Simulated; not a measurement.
# Eu2Ru4Si4, r2SCAN: a self-consistent calculation at fixed positions

Program: an electronic-structure code (development build), plane waves with its own PAW datasets. The cell is a known structure type with other elements put in, at an estimated volume. It was generated, and needn't be a real material.

## Input

Lengths are in Å, energies in eV and positions fractional. Keys for the starting density, mixing and convergence are left out.

```yaml
crystal:
  lattice:
    - [2.12790474, 6.3837132, -4.84199968]
    - [4.25580847, 0.0, 0.0]
    - [-2.12790474, 2.12790373, 4.84199968]
  atoms:
    - { symbol: Eu, position: [0.0, 0.0, 0.0] }
    - { symbol: Eu, position: [0.5, 0.0, 0.5] }
    - { symbol: Ru, position: [0.125, 0.25, 0.625] }
    - { symbol: Ru, position: [0.625, 0.25, 0.125] }
    - { symbol: Ru, position: [0.375, 0.75, 0.875] }
    - { symbol: Ru, position: [0.875, 0.75, 0.375] }
    - { symbol: Si, position: [0.323, 0.354, 0.031] }
    - { symbol: Si, position: [0.823, 0.354, 0.531] }
    - { symbol: Si, position: [0.177, 0.646, 0.469] }
    - { symbol: Si, position: [0.677, 0.646, 0.969] }
kpoints:
  mp_grid: { grid: [3, 5, 4], shift: [0.0, 0.0, 0.0] }
magnetization:
  spin_polarized: true
scf:
  occupations: { method: fermi_dirac }
hamiltonian:
  pseudopotentials: { kind: paw }
  xc: r2scan
basis:
  ecutwfc: 500
```

## Result

- Free energy: -43687.7552 eV per cell, -4368.7755 eV per atom (its zero depends on the PAW datasets)
- Energy extrapolated to zero smearing: -43687.6324 eV per cell
- Valence electrons: 114
- k-points at the start of the run: 31
- Spin: collinear
- Total spin moment of the cell: about 13.8 μB

Electrons near each atom are the smooth valence density's integral over a sphere (radii in Å: Eu 1.40, Ru 1.40, Si 1.40). The spheres may overlap, only waves up to 11 Å⁻¹ are summed, and the values aren't ionic charges. The spin moments are the program's own, from other spheres that don't overlap.

| Atom | Electrons | Spin moment, μB |
|---|---|---|
| Eu 1 | 14.79 | 6.71 |
| Eu 2 | 14.79 | 6.71 |
| Ru 3 | 15.52 | -0.04 |
| Ru 4 | 15.52 | -0.04 |
| Ru 5 | 15.52 | -0.04 |
| Ru 6 | 15.52 | -0.04 |
| Si 7 | 3.94 | 0.00 |
| Si 8 | 3.94 | 0.00 |
| Si 9 | 3.94 | 0.00 |
| Si 10 | 3.94 | 0.00 |

Long-wave Fourier components of the smooth valence density, as its integral over the cell times exp(-iG·r), in electrons:

| h k l | d, Å | Re | Im |
|---|---|---|---|
| 1 0 -1 | 4.842 | -28.6 | 0.00 |
| 2 0 0 | 3.896 | 19.0 | 0.00 |
| 0 1 0 | 3.896 | 19.0 | 0.00 |
| 1 1 -1 | 3.896 | 19.0 | 0.00 |
| 1 0 1 | 3.896 | 19.0 | 0.00 |
| 1 -1 1 | 3.009 | -15.2 | 0.00 |
| 2 1 0 | 3.009 | -15.2 | 0.00 |
| 3 0 -1 | 2.572 | 19.0 | 0.00 |
| 1 -1 -1 | 2.572 | 19.0 | 0.00 |
| 2 1 -2 | 2.572 | 19.0 | 0.00 |
| 0 0 2 | 2.572 | 19.0 | 0.00 |
| 2 -1 0 | 2.556 | 48.6 | 0.00 |
| 3 1 -1 | 2.556 | 48.6 | 0.00 |
| 1 1 1 | 2.556 | 48.6 | 0.00 |

This state isn't known to be the ground state.
